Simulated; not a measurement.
# Tl3Er3Pd3, PBE: a self-consistent calculation at fixed positions

Program: an electronic-structure code (development build), plane waves with its own PAW datasets. The cell is strained, with displaced atoms. It was generated, and needn't be a real material.

## Input

Lengths are in Å, energies in eV and positions fractional. Keys for the starting density, mixing and convergence are left out.

```yaml
crystal:
  lattice:
    - [7.783757, -0.008473, 0.003376]
    - [-3.899216, 6.702243, 0.050796]
    - [0.001619, 0.029054, 3.699544]
  atoms:
    - { symbol: Tl, position: [0.238164, 0.008728, 0.002595] }
    - { symbol: Tl, position: [0.727126, 0.723331, 0.000822] }
    - { symbol: Tl, position: [0.999663, 0.274425, 0.971487] }
    - { symbol: Er, position: [0.580688, 0.996106, 0.462971] }
    - { symbol: Er, position: [0.396356, 0.386943, 0.499334] }
    - { symbol: Er, position: [0.981599, 0.567097, 0.524255] }
    - { symbol: Pd, position: [0.371544, 0.67444, 0.958249] }
    - { symbol: Pd, position: [0.659001, 0.329889, 0.007755] }
    - { symbol: Pd, position: [0.013403, 0.987437, 0.474432] }
kpoints:
  mp_grid: { grid: [3, 3, 5], shift: [0.5, 0.0, 0.5] }
magnetization:
  spin_polarized: false
scf:
  occupations: { method: fermi_dirac }
  lower_state_search: "off"
hamiltonian:
  pseudopotentials: { kind: paw }
  xc: pbe
basis:
  ecutwfc: 420
```

## Result

- Free energy: -91513.4167 eV per cell, -10168.1574 eV per atom (its zero depends on the PAW datasets)
- Energy extrapolated to zero smearing: -91512.5677 eV per cell
- Valence electrons: 159
- k-points at the start of the run: 23
- Spin: not polarised

Electrons near each atom are the smooth valence density's integral over a sphere (radii in Å: Tl 1.40, Er 1.40, Pd 1.40). The spheres may overlap, only waves up to 11 Å⁻¹ are summed, and the values aren't ionic charges.

| Atom | Electrons |
|---|---|
| Tl 1 | 11.61 |
| Tl 2 | 11.50 |
| Tl 3 | 11.46 |
| Er 4 | 20.04 |
| Er 5 | 20.08 |
| Er 6 | 20.05 |
| Pd 7 | 17.38 |
| Pd 8 | 17.40 |
| Pd 9 | 17.54 |

Long-wave Fourier components of the smooth valence density, as its integral over the cell times exp(-iG·r), in electrons:

| h k l | d, Å | Re | Im |
|---|---|---|---|
| 1 -1 0 | 6.736 | -0.38 | -3.16 |
| 1 0 0 | 6.723 | -6.84 | 0.40 |
| 0 1 0 | 6.697 | -4.73 | -3.49 |
| 2 -1 0 | 3.892 | 10.0 | -26.6 |
| 1 -2 0 | 3.877 | 15.8 | 9.18 |
| 1 1 0 | 3.869 | 3.99 | 6.11 |
| 0 0 1 | 3.699 | -10.2 | 0.66 |
| 2 -2 0 | 3.368 | 18.4 | -7.78 |
| 2 0 0 | 3.362 | 26.9 | 1.08 |
| 0 2 0 | 3.349 | 19.5 | 5.89 |
| 0 1 1 | 3.260 | -10.8 | -7.15 |
| 1 0 1 | 3.253 | -6.23 | 5.98 |
| 1 -1 -1 | 3.252 | -1.67 | 5.24 |
| 1 -1 1 | 3.233 | -6.42 | 1.19 |

This state isn't known to be the ground state.
